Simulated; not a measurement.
# CuMnNa2O2, a composed functional: a self-consistent calculation at fixed positions

Program: an electronic-structure code (development build), plane waves with its own PAW datasets. The cell is a known structure type with other elements put in, at an estimated volume. It was generated, and needn't be a real material.

## Input

Lengths are in Å, energies in eV and positions fractional. Keys for the starting density, mixing and convergence are left out.

```yaml
crystal:
  lattice:
    - [0.0, 4.021974, 0.0]
    - [4.021974, 0.0, 0.0]
    - [2.010987, 2.010987, -5.061627]
  atoms:
    - { symbol: Cu, position: [0.0, 0.0, 0.0], spin: 1.0 }
    - { symbol: Mn, position: [0.581, 0.581, 0.838], spin: -4.5 }
    - { symbol: Na, position: [0.266, 0.766, 0.468] }
    - { symbol: Na, position: [0.766, 0.266, 0.468] }
    - { symbol: O, position: [0.833, 0.833, 0.334] }
    - { symbol: O, position: [0.159, 0.159, 0.682] }
kpoints:
  mp_grid: { grid: [3, 3, 2], shift: [0, 0, 0] }
magnetization:
  spin_polarized: true
scf:
  occupations: { method: fermi_dirac }
hamiltonian:
  pseudopotentials: { kind: paw }
  xc:
    exchange: pbe
    correlation: pbe
    exx: { coeff: 0.192, omega: 0.203 }
basis:
  ecutwfc: 420
```

## Result

The hybrid ran on the mesh above. Its free energy and density were then corrected to a 5×5×4 mesh, by adding the change that a PBE run showed between the two meshes.

- Free energy: -14628.0428 eV per cell, -2438.0071 eV per atom (its zero depends on the PAW datasets)
- Valence electrons: 64
- k-points at the start of the run: 8
- Spin: collinear
- Total spin moment of the cell: about -5.8 μB

Electrons near each atom are the smooth valence density's integral over a sphere (radii in Å: Cu 1.40, Mn 1.40, Na 1.40, O 0.95). The spheres may overlap, only waves up to 11 Å⁻¹ are summed, and the values aren't ionic charges. The spin moments are the program's own, from other spheres that don't overlap.

| Atom | Electrons | Spin moment, μB |
|---|---|---|
| Cu 1 | 20.26 | -0.21 |
| Mn 2 | 13.64 | -4.66 |
| Na 3 | 8.80 | 0.00 |
| Na 4 | 8.80 | 0.00 |
| O 5 | 5.84 | -0.08 |
| O 6 | 5.83 | -0.18 |

Long-wave Fourier components of the smooth valence density, as its integral over the cell times exp(-iG·r), in electrons:

| h k l | d, Å | Re | Im |
|---|---|---|---|
| 0 0 1 | 5.062 | 3.26 | 7.90 |
| 0 1 0 | 3.738 | 11.1 | 5.74 |
| 0 1 1 | 3.738 | 11.1 | -5.74 |
| 1 0 0 | 3.738 | 11.1 | 5.74 |
| 1 0 1 | 3.738 | 11.1 | -5.74 |
| 1 1 1 | 2.844 | 19.8 | 0.00 |
| 1 -1 0 | 2.844 | 19.8 | 0.00 |
| 0 1 2 | 2.585 | 4.89 | -8.72 |
| 0 1 -1 | 2.585 | 4.89 | 8.72 |
| 1 0 2 | 2.585 | 4.89 | -8.72 |
| 1 0 -1 | 2.585 | 4.89 | 8.72 |
| 0 0 2 | 2.531 | 16.2 | 13.7 |
| 1 1 0 | 2.479 | 26.3 | -10.3 |
| 1 1 2 | 2.479 | 26.3 | 10.3 |

This state isn't known to be the ground state.
